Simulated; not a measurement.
# Mo2InO8Rb, PBE: a self-consistent calculation at fixed positions

Program: an electronic-structure code (development build), plane waves with its own PAW datasets. The cell is a slab in vacuum. It was generated, and needn't be a real material.

## Input

Lengths are in Å, energies in eV and positions fractional. Keys for the starting density, mixing and convergence are left out.

```yaml
crystal:
  lattice:
    - [5.800017, 0.0, 0.0]
    - [-3.059713, -5.080935, 0.0]
    - [0.0, 0.0, 23.50177932]
  atoms:
    - { symbol: Mo, position: [0.668389, 0.331697, 0.38972444], spin: 2.0 }
    - { symbol: Mo, position: [0.361495, 0.68036, 0.55619951], spin: -2.0 }
    - { symbol: In, position: [0.04546, 0.031208, 0.63832526] }
    - { symbol: O, position: [0.704361, 0.350895, 0.46572634] }
    - { symbol: O, position: [0.374764, 0.715083, 0.47115894] }
    - { symbol: Rb, position: [0.049634, 0.050705, 0.47955608] }
    - { symbol: O, position: [0.337163, 0.181084, 0.36167474] }
    - { symbol: O, position: [0.825727, 0.697285, 0.36517866] }
    - { symbol: O, position: [0.891199, 0.163053, 0.36885624] }
    - { symbol: O, position: [0.168243, 0.328829, 0.58206786] }
    - { symbol: O, position: [0.722645, 0.85529, 0.57987834] }
    - { symbol: O, position: [0.162859, 0.87073, 0.5762893] }
kpoints:
  mp_grid: { grid: [4, 4, 1], shift: [0.5, 0.5, 0.0] }
magnetization:
  spin_polarized: true
scf:
  occupations: { method: fermi_dirac }
hamiltonian:
  pseudopotentials: { kind: paw }
  xc: pbe
efield:
  axis: 3
  dipole_correction: true
  amplitude: 0.062
basis:
  ecutwfc: 420
```

## Result

- Free energy: -23311.0003 eV per cell, -1942.5834 eV per atom (its zero depends on the PAW datasets)
- Energy extrapolated to zero smearing: -23310.9058 eV per cell
- Valence electrons: 98
- k-points at the start of the run: 8
- Spin: collinear
- Total spin moment of the cell: about -1.9 μB

Electrons near each atom are the smooth valence density's integral over a sphere (radii in Å: Mo 1.40, In 1.40, O 0.95, Rb 1.40). The spheres may overlap, only waves up to 11 Å⁻¹ are summed, and the values aren't ionic charges. The spin moments are the program's own, from other spheres that don't overlap.

| Atom | Electrons | Spin moment, μB |
|---|---|---|
| Mo 1 | 13.45 | 0.08 |
| Mo 2 | 12.90 | 0.00 |
| In 3 | 11.65 | -0.04 |
| O 4 | 5.62 | -0.04 |
| O 5 | 5.41 | -0.02 |
| Rb 6 | 7.48 | 0.00 |
| O 7 | 5.57 | -0.14 |
| O 8 | 5.39 | -0.48 |
| O 9 | 5.33 | -0.72 |
| O 10 | 5.68 | -0.02 |
| O 11 | 5.64 | -0.02 |
| O 12 | 5.59 | -0.05 |

Long-wave Fourier components of the smooth valence density, as its integral over the cell times exp(-iG·r), in electrons:

| h k l | d, Å | Re | Im |
|---|---|---|---|
| 0 0 1 | 23.502 | -80.0 | -2.69 |
| 0 0 2 | 11.751 | 36.9 | 1.66 |
| 0 0 3 | 7.834 | 6.15 | 4.08 |
| 0 0 4 | 5.875 | -28.1 | -11.5 |
| 1 -1 0 | 5.105 | 11.9 | 0.18 |
| 0 1 0 | 5.081 | 10.0 | -3.72 |
| 1 -1 1 | 4.989 | -19.7 | 5.36 |
| 1 -1 -1 | 4.989 | 5.84 | -10.8 |
| 1 0 0 | 4.969 | 7.05 | -2.81 |
| 0 1 1 | 4.966 | -19.0 | 9.42 |
| 0 1 -1 | 4.966 | 6.51 | -8.87 |
| 1 0 1 | 4.861 | 12.0 | 12.0 |
| 1 0 -1 | 4.861 | -18.8 | -4.07 |
| 0 0 5 | 4.700 | 24.6 | 15.2 |

This state isn't known to be the ground state.
